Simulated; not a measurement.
# B4Fe4O11, PBEsol: a self-consistent calculation at fixed positions

Program: an electronic-structure code (development build), plane waves with its own PAW datasets. The cell is a crystal's, with a point defect. It was generated, and needn't be a real material.

## Input

Lengths are in Å, energies in eV and positions fractional. Keys for the starting density, mixing and convergence are left out.

```yaml
crystal:
  lattice:
    - [4.489213, 2.611259, -4.696778]
    - [-2.242382, 3.898787, -0.007877]
    - [2.243932, 1.290992, 4.688041]
  atoms:
    - { symbol: B, position: [0.254165, 0.484406, 0.005089] }
    - { symbol: B, position: [0.742722, 0.986475, 0.498322] }
    - { symbol: B, position: [0.253656, 0.001376, 0.50093] }
    - { symbol: B, position: [0.746431, 0.50002, 0.983758] }
    - { symbol: Fe, position: [0.014323, 0.00335, 0.031139], spin: 4.0 }
    - { symbol: Fe, position: [0.500159, 0.498301, 0.489361], spin: 4.0 }
    - { symbol: Fe, position: [0.004576, 0.502283, 0.492158], spin: 4.0 }
    - { symbol: Fe, position: [0.508033, 0.001249, 0.999957], spin: 4.0 }
    - { symbol: O, position: [0.405771, 0.342623, 0.159922] }
    - { symbol: O, position: [0.8911, 0.84159, 0.639613] }
    - { symbol: O, position: [0.244593, 0.805874, 0.988557] }
    - { symbol: O, position: [0.75502, 0.311089, 0.509497] }
    - { symbol: O, position: [0.101197, 0.341185, 0.85419] }
    - { symbol: O, position: [0.604998, 0.838639, 0.341105] }
    - { symbol: O, position: [0.103003, 0.128217, 0.343426] }
    - { symbol: O, position: [0.609142, 0.640064, 0.85852] }
    - { symbol: O, position: [0.258155, 0.708833, 0.496807] }
    - { symbol: O, position: [0.744868, 0.195277, 0.998691] }
    - { symbol: O, position: [0.897127, 0.644209, 0.144135] }
kpoints:
  mp_grid: { grid: [3, 4, 4], shift: [0.0, 0.0, 0.5] }
magnetization:
  spin_polarized: true
scf:
  occupations: { method: fermi_dirac }
hamiltonian:
  pseudopotentials: { kind: paw }
  xc: pbesol
basis:
  ecutwfc: 420
```

## Result

- Free energy: -24576.2524 eV per cell, -1293.4870 eV per atom (its zero depends on the PAW datasets)
- Energy extrapolated to zero smearing: -24576.1352 eV per cell
- Valence electrons: 142
- k-points at the start of the run: 24
- Spin: collinear
- Total spin moment of the cell: about 0.3 μB

Electrons near each atom are the smooth valence density's integral over a sphere (radii in Å: B 1.15, Fe 1.40, O 0.95). The spheres may overlap, only waves up to 11 Å⁻¹ are summed, and the values aren't ionic charges. The spin moments are the program's own, from other spheres that don't overlap.

| Atom | Electrons | Spin moment, μB |
|---|---|---|
| B 1 | 5.32 | 0.00 |
| B 2 | 5.65 | 0.00 |
| B 3 | 4.79 | 0.01 |
| B 4 | 6.25 | 0.00 |
| Fe 5 | 16.58 | -3.08 |
| Fe 6 | 16.16 | -3.10 |
| Fe 7 | 16.05 | 3.36 |
| Fe 8 | 16.09 | 3.16 |
| O 9 | 5.95 | -0.01 |
| O 10 | 5.93 | 0.05 |
| O 11 | 5.84 | -0.04 |
| O 12 | 5.82 | 0.00 |
| O 13 | 5.91 | -0.01 |
| O 14 | 5.97 | 0.01 |
| O 15 | 6.01 | -0.04 |
| O 16 | 6.05 | 0.01 |
| O 17 | 5.94 | 0.00 |
| O 18 | 5.91 | 0.04 |
| O 19 | 5.92 | 0.01 |

Long-wave Fourier components of the smooth valence density, as its integral over the cell times exp(-iG·r), in electrons:

| h k l | d, Å | Re | Im |
|---|---|---|---|
| 1 0 0 | 6.817 | 4.00 | 3.21 |
| 0 0 1 | 5.213 | 3.36 | -8.71 |
| 1 0 -1 | 4.691 | 0.59 | -3.14 |
| 0 1 0 | 4.498 | -2.76 | 4.33 |
| 1 1 0 | 3.762 | 4.22 | -2.95 |
| 1 0 1 | 3.748 | -5.31 | -0.19 |
| 1 -1 0 | 3.746 | 1.39 | 2.24 |
| 2 0 0 | 3.408 | 31.8 | -8.65 |
| 0 1 -1 | 3.406 | 39.1 | 0.11 |
| 0 1 1 | 3.405 | 34.0 | -7.33 |
| 1 1 -1 | 3.252 | -4.48 | -1.33 |
| 1 -1 -1 | 3.241 | 3.27 | 0.67 |
| 2 0 -1 | 3.208 | -1.98 | 3.71 |
| 1 1 1 | 2.883 | -1.88 | 0.63 |

This state isn't known to be the ground state.
